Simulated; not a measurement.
# DyRu2Si2, r2SCAN: a self-consistent calculation at fixed positions

Program: an electronic-structure code (development build), plane waves with its own PAW datasets. The cell is disordered. It was generated, and needn't be a real material.

## Input

Lengths are in Å, energies in eV and positions fractional. Keys for the starting density, mixing and convergence are left out.

```yaml
crystal:
  lattice:
    - [4.652896, -0.274677, -0.20803]
    - [-0.247085, 4.22544, 0.232615]
    - [0.528395, -0.018132, 4.42984]
  atoms:
    - { symbol: Dy, position: [0.242372, 0.504165, 0.75321] }
    - { symbol: Ru, position: [0.2472, 0.985907, 0.196781] }
    - { symbol: Ru, position: [0.778462, 0.605634, 0.375193] }
    - { symbol: Si, position: [0.733264, 0.207613, 0.008657] }
    - { symbol: Si, position: [0.592515, 0.071071, 0.568803] }
kpoints:
  mp_grid: { grid: [4, 4, 4], shift: [0.5, 0.5, 0.5] }
magnetization:
  spin_polarized: false
scf:
  occupations: { method: fermi_dirac }
  lower_state_search: standard
hamiltonian:
  pseudopotentials: { kind: paw }
  xc: r2scan
basis:
  ecutwfc: 500
```

## Result

- Free energy: -23672.9019 eV per cell, -4734.5804 eV per atom (its zero depends on the PAW datasets)
- Energy extrapolated to zero smearing: -23672.7285 eV per cell
- Valence electrons: 60
- k-points at the start of the run: 32
- Spin: not polarised

Electrons near each atom are the smooth valence density's integral over a sphere (radii in Å: Dy 1.40, Ru 1.40, Si 1.40). The spheres may overlap, only waves up to 11 Å⁻¹ are summed, and the values aren't ionic charges.

| Atom | Electrons |
|---|---|
| Dy 1 | 18.04 |
| Ru 2 | 15.21 |
| Ru 3 | 15.31 |
| Si 4 | 3.77 |
| Si 5 | 3.98 |

Long-wave Fourier components of the smooth valence density, as its integral over the cell times exp(-iG·r), in electrons:

| h k l | d, Å | Re | Im |
|---|---|---|---|
| 1 0 0 | 4.617 | 1.02 | -12.5 |
| 0 0 1 | 4.443 | -4.27 | -4.20 |
| 0 1 0 | 4.203 | -10.4 | 6.09 |
| 1 0 1 | 3.338 | 10.3 | -11.7 |
| 1 -1 0 | 3.318 | 0.44 | -6.02 |
| 0 1 1 | 3.137 | 13.0 | -21.2 |
| 1 0 -1 | 3.081 | -10.4 | -8.72 |
| 0 1 -1 | 2.976 | 2.86 | 11.2 |
| 1 1 0 | 2.934 | -5.99 | -2.18 |
| 1 -1 1 | 2.679 | -28.2 | -0.47 |
| 1 -1 -1 | 2.639 | 21.6 | 6.10 |
| 1 1 1 | 2.553 | -17.5 | 4.29 |
| 1 1 -1 | 2.355 | 25.4 | -1.73 |
| 2 0 0 | 2.309 | -24.1 | 0.94 |

This state isn't known to be the ground state.
